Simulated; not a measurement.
# Be2B4Yb4, PBE: a self-consistent calculation at fixed positions

Program: an electronic-structure code (development build), plane waves with its own PAW datasets. The cell is a known structure type with other elements put in, then strained and with its atoms displaced. It was generated, and needn't be a real material.

## Input

Lengths are in Å, energies in eV and positions fractional. Keys for the starting density, mixing and convergence are left out.

```yaml
crystal:
  lattice:
    - [6.004281, -0.011334, 0.155912]
    - [-0.011334, 6.092238, 0.048974]
    - [0.097396, 0.030593, 3.849917]
  atoms:
    - { symbol: Be, position: [0.012129, 0.020061, 0.008789] }
    - { symbol: Be, position: [0.484204, 0.500904, 0.98584] }
    - { symbol: B, position: [0.369691, 0.883467, 0.999067] }
    - { symbol: B, position: [0.114851, 0.370231, 0.982765] }
    - { symbol: B, position: [0.637952, 0.110083, 0.995214] }
    - { symbol: B, position: [0.866136, 0.617656, 0.003409] }
    - { symbol: Yb, position: [0.177564, 0.676504, 0.52816] }
    - { symbol: Yb, position: [0.32272, 0.182242, 0.483467] }
    - { symbol: Yb, position: [0.817816, 0.332934, 0.468852] }
    - { symbol: Yb, position: [0.682997, 0.818745, 0.468557] }
kpoints:
  mp_grid: { grid: [3, 3, 5], shift: [0.5, 0.5, 0.5] }
magnetization:
  spin_polarized: false
scf:
  occupations: { method: fermi_dirac }
  lower_state_search: "off"
hamiltonian:
  pseudopotentials: { kind: paw }
  xc: pbe
basis:
  ecutwfc: 420
```

## Result

- Free energy: -55986.6055 eV per cell, -5598.6606 eV per atom (its zero depends on the PAW datasets)
- Energy extrapolated to zero smearing: -55986.3524 eV per cell
- Valence electrons: 112
- k-points at the start of the run: 23
- Spin: not polarised

Electrons near each atom are the smooth valence density's integral over a sphere (radii in Å: Be 1.31, B 1.15, Yb 1.40). The spheres may overlap, only waves up to 11 Å⁻¹ are summed, and the values aren't ionic charges.

| Atom | Electrons |
|---|---|
| Be 1 | 1.83 |
| Be 2 | 1.76 |
| B 3 | 2.62 |
| B 4 | 2.68 |
| B 5 | 2.60 |
| B 6 | 2.65 |
| Yb 7 | 22.29 |
| Yb 8 | 22.28 |
| Yb 9 | 22.32 |
| Yb 10 | 22.30 |

Long-wave Fourier components of the smooth valence density, as its integral over the cell times exp(-iG·r), in electrons:

| h k l | d, Å | Re | Im |
|---|---|---|---|
| 0 1 0 | 6.092 | -2.20 | 0.30 |
| 1 0 0 | 5.998 | 0.29 | 0.62 |
| 1 -1 0 | 4.283 | -15.7 | -1.71 |
| 1 1 0 | 4.265 | -17.7 | -0.10 |
| 0 0 1 | 3.846 | -64.0 | -5.72 |
| 1 0 1 | 3.316 | 7.67 | 1.95 |
| 0 1 1 | 3.276 | -2.05 | -2.40 |
| 0 1 -1 | 3.228 | 5.95 | 1.62 |
| 1 0 -1 | 3.165 | -7.12 | -2.19 |
| 0 2 0 | 3.046 | -38.4 | 1.06 |
| 2 0 0 | 2.999 | -41.1 | 0.20 |
| 1 1 1 | 2.926 | 6.65 | 3.89 |
| 1 -1 1 | 2.898 | 10.1 | -0.82 |
| 1 -1 -1 | 2.826 | 8.81 | 4.84 |

This state isn't known to be the ground state.
